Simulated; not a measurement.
# Ni4Rh4La4, r2SCAN +U: a self-consistent calculation at fixed positions

Program: an electronic-structure code (development build), plane waves with its own PAW datasets. The cell is disordered. It was generated, and needn't be a real material.

## Input

Lengths are in Å, energies in eV and positions fractional. Keys for the starting density, mixing and convergence are left out.

```yaml
crystal:
  lattice:
    - [7.393601, -0.84445, 1.21033]
    - [0.437533, 4.8756, -1.120054]
    - [-0.046667, 0.543289, 6.315741]
  atoms:
    - { symbol: Ni, position: [0.236537, 0.229437, 0.68459] }
    - { symbol: Ni, position: [0.059155, 0.249261, 0.430748] }
    - { symbol: Ni, position: [0.547744, 0.790643, 0.684411] }
    - { symbol: Ni, position: [0.480548, 0.076654, 0.451862] }
    - { symbol: Rh, position: [0.786244, 0.058091, 0.357148] }
    - { symbol: Rh, position: [0.605566, 0.409201, 0.233679] }
    - { symbol: Rh, position: [0.830753, 0.598495, 0.44616] }
    - { symbol: Rh, position: [0.578064, 0.341259, 0.756244] }
    - { symbol: La, position: [0.872244, 0.017328, 0.77824] }
    - { symbol: La, position: [0.021059, 0.565708, 0.004432] }
    - { symbol: La, position: [0.308597, 0.144897, 0.073365] }
    - { symbol: La, position: [0.194719, 0.751577, 0.430611] }
kpoints:
  mp_grid: { grid: [3, 4, 3], shift: [0.5, 0.5, 0.0] }
magnetization:
  spin_polarized: false
scf:
  occupations: { method: fermi_dirac, width: 0.0645 }
  lower_state_search: "off"
hamiltonian:
  pseudopotentials: { kind: paw }
  xc: r2scan
  hubbard:
    projectors: all-electron-ortho-atomic
    sites:
      - { species: Ni, l: d, u_eff: 6.16 }
      - { species: Rh, l: d, u_eff: 1.47 }
basis:
  ecutwfc: 500
```

## Result

- Free energy: -74082.9702 eV per cell, -6173.5809 eV per atom (its zero depends on the PAW datasets)
- Energy extrapolated to zero smearing: -74082.8951 eV per cell
- Valence electrons: 184
- k-points at the start of the run: 18
- Spin: not polarised

Electrons near each atom are the smooth valence density's integral over a sphere (radii in Å: Ni 1.38, Rh 1.40, La 1.40). The spheres may overlap, only waves up to 11 Å⁻¹ are summed, and the values aren't ionic charges.

| Atom | Electrons |
|---|---|
| Ni 1 | 18.01 |
| Ni 2 | 18.23 |
| Ni 3 | 17.73 |
| Ni 4 | 18.23 |
| Rh 5 | 16.49 |
| Rh 6 | 16.35 |
| Rh 7 | 16.62 |
| Rh 8 | 16.31 |
| La 9 | 8.47 |
| La 10 | 8.39 |
| La 11 | 8.45 |
| La 12 | 8.52 |

Eigenvalues of the Hubbard occupation matrices (for one spin):

- Ni 1 3d: 0.87 0.90 0.91 0.93 0.93
- Ni 2 3d: 0.88 0.89 0.91 0.92 0.93
- Ni 3 3d: 0.80 0.90 0.94 0.95 0.96
- Ni 4 3d: 0.83 0.86 0.93 0.94 0.96
- Rh 5 4d: 0.74 0.81 0.86 0.88 0.89
- Rh 6 4d: 0.78 0.81 0.83 0.89 0.92
- Rh 7 4d: 0.78 0.81 0.84 0.86 0.88
- Rh 8 4d: 0.79 0.82 0.86 0.88 0.88

Long-wave Fourier components of the smooth valence density, as its integral over the cell times exp(-iG·r), in electrons:

| h k l | d, Å | Re | Im |
|---|---|---|---|
| 1 0 0 | 7.456 | -16.0 | 14.1 |
| 0 0 1 | 6.218 | -56.7 | 2.66 |
| 1 0 1 | 5.132 | 13.7 | -23.4 |
| 0 1 0 | 4.968 | 7.74 | -37.1 |
| 1 0 -1 | 4.484 | -13.0 | 8.86 |
| 1 -1 0 | 4.213 | 9.64 | -9.75 |
| 0 1 -1 | 4.160 | -11.6 | 4.22 |
| 1 1 0 | 4.061 | -23.8 | -7.72 |
| 1 -1 1 | 3.843 | -7.64 | 6.81 |
| 2 0 0 | 3.728 | 12.3 | -19.8 |
| 0 1 1 | 3.652 | -19.3 | 11.5 |
| 1 1 -1 | 3.454 | 16.1 | 25.7 |
| 2 0 1 | 3.409 | 3.47 | 6.80 |
| 1 1 1 | 3.348 | 28.6 | -0.23 |

This state isn't known to be the ground state.
